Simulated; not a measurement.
# W6P10, PBE: a self-consistent calculation at fixed positions

Program: an electronic-structure code (development build), plane waves with its own PAW datasets. The cell is a known structure type with other elements put in, at an estimated volume. It was generated, and needn't be a real material.

## Input

Lengths are in Å, energies in eV and positions fractional. Keys for the starting density, mixing and convergence are left out.

```yaml
crystal:
  lattice:
    - [3.280551, 0.0, 0.0]
    - [1.640275, -4.054265, 0.0]
    - [0.0, 0.0, -16.731611]
  atoms:
    - { symbol: W, position: [0.29644, 0.40712, 0.89682] }
    - { symbol: W, position: [0.70356, 0.59288, 0.39682] }
    - { symbol: W, position: [0.70356, 0.59288, 0.10318] }
    - { symbol: W, position: [0.29644, 0.40712, 0.60318] }
    - { symbol: W, position: [0.01064, 0.97872, 0.75] }
    - { symbol: W, position: [0.98936, 0.02128, 0.25] }
    - { symbol: P, position: [0.0985, 0.803, 0.4922] }
    - { symbol: P, position: [0.9015, 0.197, 0.9922] }
    - { symbol: P, position: [0.9015, 0.197, 0.5078] }
    - { symbol: P, position: [0.0985, 0.803, 0.0078] }
    - { symbol: P, position: [0.5745, 0.851, 0.8554] }
    - { symbol: P, position: [0.4255, 0.149, 0.3554] }
    - { symbol: P, position: [0.4255, 0.149, 0.1446] }
    - { symbol: P, position: [0.5745, 0.851, 0.6446] }
    - { symbol: P, position: [0.2955, 0.409, 0.75] }
    - { symbol: P, position: [0.7045, 0.591, 0.25] }
kpoints:
  mp_grid: { grid: [6, 5, 1], shift: [0.5, 0.5, 0.5] }
magnetization:
  spin_polarized: false
scf:
  occupations: { method: cold, width: 0.0882 }
  lower_state_search: "off"
hamiltonian:
  pseudopotentials: { kind: paw }
  xc: pbe
basis:
  ecutwfc: 420
```

## Result

- Free energy: -69858.2409 eV per cell, -4366.1401 eV per atom (its zero depends on the PAW datasets)
- Energy extrapolated to zero smearing: -69858.2359 eV per cell
- Valence electrons: 134
- k-points at the start of the run: 15
- Spin: not polarised

Electrons near each atom are the smooth valence density's integral over a sphere (radii in Å: W 1.40, P 1.39). The spheres may overlap, only waves up to 11 Å⁻¹ are summed, and the values aren't ionic charges.

| Atom | Electrons |
|---|---|
| W 1 | 12.84 |
| W 2 | 12.84 |
| W 3 | 12.84 |
| W 4 | 12.84 |
| W 5 | 12.95 |
| W 6 | 12.95 |
| P 7 | 5.93 |
| P 8 | 5.93 |
| P 9 | 5.93 |
| P 10 | 5.93 |
| P 11 | 5.16 |
| P 12 | 5.16 |
| P 13 | 5.16 |
| P 14 | 5.16 |
| P 15 | 5.42 |
| P 16 | 5.42 |

Long-wave Fourier components of the smooth valence density, as its integral over the cell times exp(-iG·r), in electrons:

| h k l | d, Å | Re | Im |
|---|---|---|---|
| 0 0 2 | 8.366 | -7.22 | 0.00 |
| 0 0 4 | 4.183 | -6.70 | 0.00 |
| 0 1 0 | 4.054 | -7.17 | 0.00 |
| 0 1 1 | 3.940 | 6.65 | 0.00 |
| 0 1 -1 | 3.940 | -6.65 | 0.00 |
| 0 1 2 | 3.648 | -19.5 | 0.00 |
| 0 1 -2 | 3.648 | -19.5 | 0.00 |
| 0 1 3 | 3.279 | 15.0 | 0.00 |
| 0 1 -3 | 3.279 | -15.0 | 0.00 |
| 1 0 0 | 3.041 | 4.77 | 0.00 |
| 1 1 0 | 3.041 | 4.77 | 0.00 |
| 1 0 1 | 2.992 | 18.7 | 0.00 |
| 1 0 -1 | 2.992 | -18.7 | 0.00 |
| 1 1 1 | 2.992 | -18.7 | 0.00 |

This state isn't known to be the ground state.
